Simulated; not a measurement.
# Ba4Sb4Li4, PBE: a self-consistent calculation at fixed positions

Program: an electronic-structure code (development build), plane waves with its own PAW datasets. The cell is strained, with displaced atoms. It was generated, and needn't be a real material.

## Input

Lengths are in Å, energies in eV and positions fractional. Keys for the starting density, mixing and convergence are left out.

```yaml
crystal:
  lattice:
    - [7.650587, 4.342887, -0.231025]
    - [-2.598947, 4.427327, -0.085068]
    - [4.990467, -0.300524, 8.781764]
  atoms:
    - { symbol: Ba, position: [0.977229, 0.012359, 0.99913] }
    - { symbol: Ba, position: [0.503574, 0.501811, 0.998931] }
    - { symbol: Ba, position: [0.264038, 0.698471, 0.483441] }
    - { symbol: Ba, position: [0.75498, 0.259072, 0.505071] }
    - { symbol: Sb, position: [0.203343, 0.108665, 0.227927] }
    - { symbol: Sb, position: [0.688988, 0.559401, 0.268505] }
    - { symbol: Sb, position: [0.318974, 0.376632, 0.741269] }
    - { symbol: Sb, position: [0.819877, 0.87698, 0.763874] }
    - { symbol: Li, position: [0.039432, 0.629664, 0.272462] }
    - { symbol: Li, position: [0.519619, 0.093331, 0.240002] }
    - { symbol: Li, position: [0.456767, 0.916964, 0.76198] }
    - { symbol: Li, position: [0.949848, 0.409889, 0.745082] }
kpoints:
  mp_grid: { grid: [3, 4, 2], shift: [0.5, 0.5, 0.0] }
magnetization:
  spin_polarized: false
scf:
  occupations: { method: fermi_dirac, width: 0.1443 }
  lower_state_search: "off"
hamiltonian:
  pseudopotentials: { kind: paw }
  xc: pbe
basis:
  ecutwfc: 420
```

## Result

- Free energy: -50565.1970 eV per cell, -4213.7664 eV per atom (its zero depends on the PAW datasets)
- Energy extrapolated to zero smearing: -50565.1770 eV per cell
- Valence electrons: 112
- k-points at the start of the run: 12
- Spin: not polarised

Electrons near each atom are the smooth valence density's integral over a sphere (radii in Å: Ba 1.40, Sb 1.40, Li 1.40). The spheres may overlap, only waves up to 11 Å⁻¹ are summed, and the values aren't ionic charges.

| Atom | Electrons |
|---|---|
| Ba 1 | 7.38 |
| Ba 2 | 7.36 |
| Ba 3 | 7.35 |
| Ba 4 | 7.34 |
| Sb 5 | 13.15 |
| Sb 6 | 13.16 |
| Sb 7 | 13.13 |
| Sb 8 | 13.21 |
| Li 9 | 2.53 |
| Li 10 | 2.57 |
| Li 11 | 2.53 |
| Li 12 | 2.61 |

Long-wave Fourier components of the smooth valence density, as the integral over the cell of the density times exp(-iG·r), in electrons:

| h k l | d, Å | Re | Im |
|---|---|---|---|
| 0 0 1 | 8.841 | 0.73 | -0.32 |
| 1 0 0 | 8.045 | -1.80 | 0.70 |
| 1 0 1 | 7.704 | -0.22 | 1.13 |
| 1 0 -1 | 5.023 | 2.94 | -1.54 |
| 0 1 -1 | 4.974 | 8.73 | -2.45 |
| 0 1 0 | 4.882 | -3.87 | -3.70 |
| 1 0 2 | 4.776 | -6.07 | 1.41 |
| 1 -1 1 | 4.462 | -2.85 | 3.66 |
| 0 0 2 | 4.421 | -31.3 | 1.73 |
| 1 1 0 | 4.400 | 5.02 | 0.66 |
| 2 0 1 | 4.393 | -14.2 | 3.59 |
| 1 1 -1 | 4.032 | 35.0 | 3.18 |
| 2 0 0 | 4.022 | -24.1 | 6.44 |
| 1 -1 2 | 3.988 | -28.8 | 8.96 |

This state isn't known to be the ground state.
